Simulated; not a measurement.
# Br6Ir2, a composed functional: a self-consistent calculation at fixed positions

Program: an electronic-structure code (development build), plane waves with its own PAW datasets. The cell is strained, with displaced atoms. It was generated, and needn't be a real material.

## Input

Lengths are in Å, energies in eV and positions fractional. Keys for the starting density, mixing and convergence are left out.

```yaml
crystal:
  lattice:
    - [6.272241, 0.005192, 0.015776]
    - [3.131597, -5.580868, 0.033219]
    - [2.008696, 0.029384, -6.002023]
  atoms:
    - { symbol: Br, position: [0.407175, 0.663168, 0.223329] }
    - { symbol: Br, position: [0.956814, 0.646545, 0.727173] }
    - { symbol: Br, position: [0.56563, 0.364237, 0.774521] }
    - { symbol: Br, position: [0.07494, 0.406555, 0.243478] }
    - { symbol: Ir, position: [0.167011, 0.682064, 0.01171] }
    - { symbol: Ir, position: [0.848506, 0.339591, 0.997637] }
    - { symbol: Br, position: [0.232737, 0.001899, 0.778864] }
    - { symbol: Br, position: [0.751855, 0.021376, 0.215158] }
kpoints:
  mp_grid: { grid: [4, 3, 3], shift: [0.5, 0.5, 0.0] }
magnetization:
  spin_polarized: false
scf:
  occupations: { method: fermi_dirac }
  lower_state_search: "off"
hamiltonian:
  pseudopotentials: { kind: paw }
  xc: { exchange: r2scan, correlation: pbe }
basis:
  ecutwfc: 500
```

## Result

- Free energy: -40650.7891 eV per cell, -5081.3486 eV per atom (its zero depends on the PAW datasets)
- Energy extrapolated to zero smearing: -40650.7890 eV per cell
- Valence electrons: 76
- k-points at the start of the run: 18
- Spin: not polarised

Electrons near each atom are the smooth valence density's integral over a sphere (radii in Å: Br 1.40, Ir 1.40). The spheres may overlap, only waves up to 11 Å⁻¹ are summed, and the values aren't ionic charges.

| Atom | Electrons |
|---|---|
| Br 1 | 6.35 |
| Br 2 | 6.11 |
| Br 3 | 6.17 |
| Br 4 | 6.30 |
| Ir 5 | 16.24 |
| Ir 6 | 15.82 |
| Br 7 | 6.23 |
| Br 8 | 6.17 |

Long-wave Fourier components of the smooth valence density, as the integral over the cell of the density times exp(-iG·r), in electrons:

| h k l | d, Å | Re | Im |
|---|---|---|---|
| 0 0 1 | 6.007 | 32.7 | -0.81 |
| 0 1 0 | 5.583 | -16.8 | 2.00 |
| 1 1 0 | 5.256 | 14.7 | 0.94 |
| 1 0 0 | 5.250 | 16.2 | -2.45 |
| 1 0 1 | 4.657 | 12.9 | -0.91 |
| 1 1 1 | 4.634 | 17.5 | -1.60 |
| 0 1 -1 | 4.108 | -12.1 | -0.59 |
| 0 1 1 | 4.071 | -9.06 | 0.93 |
| 1 1 -1 | 3.508 | 10.0 | -1.63 |
| 1 0 -1 | 3.495 | 10.6 | -0.73 |
| 1 2 0 | 3.158 | -18.1 | 2.71 |
| 1 -1 0 | 3.154 | -22.5 | -0.44 |
| 2 1 1 | 3.081 | 18.9 | -4.10 |
| 1 -1 1 | 3.018 | -3.61 | 2.89 |

This state isn't known to be the ground state.
